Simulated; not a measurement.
# CH3F, r2SCAN: a self-consistent calculation at fixed positions

Program: an electronic-structure code (development build), plane waves with its own PAW datasets. The system is an isolated atom, molecule or cluster in a periodic box.

## Input

Lengths are in Å, energies in eV and positions fractional. Keys for the starting density, mixing and convergence are left out.

```yaml
crystal:
  lattice:
    - [10.368432, 0.0, 0.0]
    - [0.0, 10.421935, 0.0]
    - [0.0, 0.0, 10.474054]
  atoms:
    - { symbol: C, position: [0.522744978, 0.525567113, 0.517195767] }
    - { symbol: H, position: [0.571159626, 0.582841605, 0.584917379] }
    - { symbol: H, position: [0.41931101, 0.534718717, 0.515826962] }
    - { symbol: F, position: [0.58068899, 0.518082101, 0.415082621] }
    - { symbol: H, position: [0.529810434, 0.417158395, 0.564739116] }
kpoints:
  mp_grid: { grid: [1, 1, 1], shift: [0.0, 0.0, 0.0] }
magnetization:
  spin_polarized: false
scf:
  occupations: { method: fermi_dirac }
  lower_state_search: "off"
hamiltonian:
  pseudopotentials: { kind: paw }
  xc: r2scan
basis:
  ecutwfc: 500
```

## Result

- Free energy: -1108.2660 eV per cell, -221.6532 eV per atom (its zero depends on the PAW datasets)
- Energy extrapolated to zero smearing: -1108.2660 eV per cell
- Valence electrons: 14
- k-points at the start of the run: 1
- Spin: not polarised

Electrons near each atom are the smooth valence density's integral over a sphere (radii in Å: C 1.06, H 0.66, F 0.96). The spheres may overlap, only waves up to 11 Å⁻¹ are summed, and the values aren't ionic charges.

| Atom | Electrons |
|---|---|
| C 1 | 5.43 |
| H 2 | 0.94 |
| H 3 | 0.91 |
| F 4 | 7.04 |
| H 5 | 0.76 |

Long-wave Fourier components of the smooth valence density, as its integral over the cell times exp(-iG·r), in electrons:

| h k l | d, Å | Re | Im |
|---|---|---|---|
| 0 0 1 | 10.474 | -12.3 | -2.18 |
| 0 1 0 | 10.422 | -13.2 | 1.57 |
| 1 0 0 | 10.368 | -12.4 | 4.05 |
| 0 1 1 | 7.388 | 11.9 | 0.86 |
| 0 1 -1 | 7.388 | 11.3 | -3.62 |
| 1 0 1 | 7.369 | 12.4 | -1.63 |
| 1 0 -1 | 7.369 | 9.54 | -5.17 |
| 1 1 0 | 7.350 | 11.2 | -5.20 |
| 1 -1 0 | 7.350 | 12.1 | -2.49 |
| 1 1 1 | 6.017 | -11.6 | 2.74 |
| 1 1 -1 | 6.017 | -8.29 | 6.13 |
| 1 -1 1 | 6.017 | -11.9 | 0.07 |
| 1 -1 -1 | 6.017 | -9.52 | 4.00 |
| 0 0 2 | 5.237 | 8.11 | 3.40 |

This state isn't known to be the ground state.
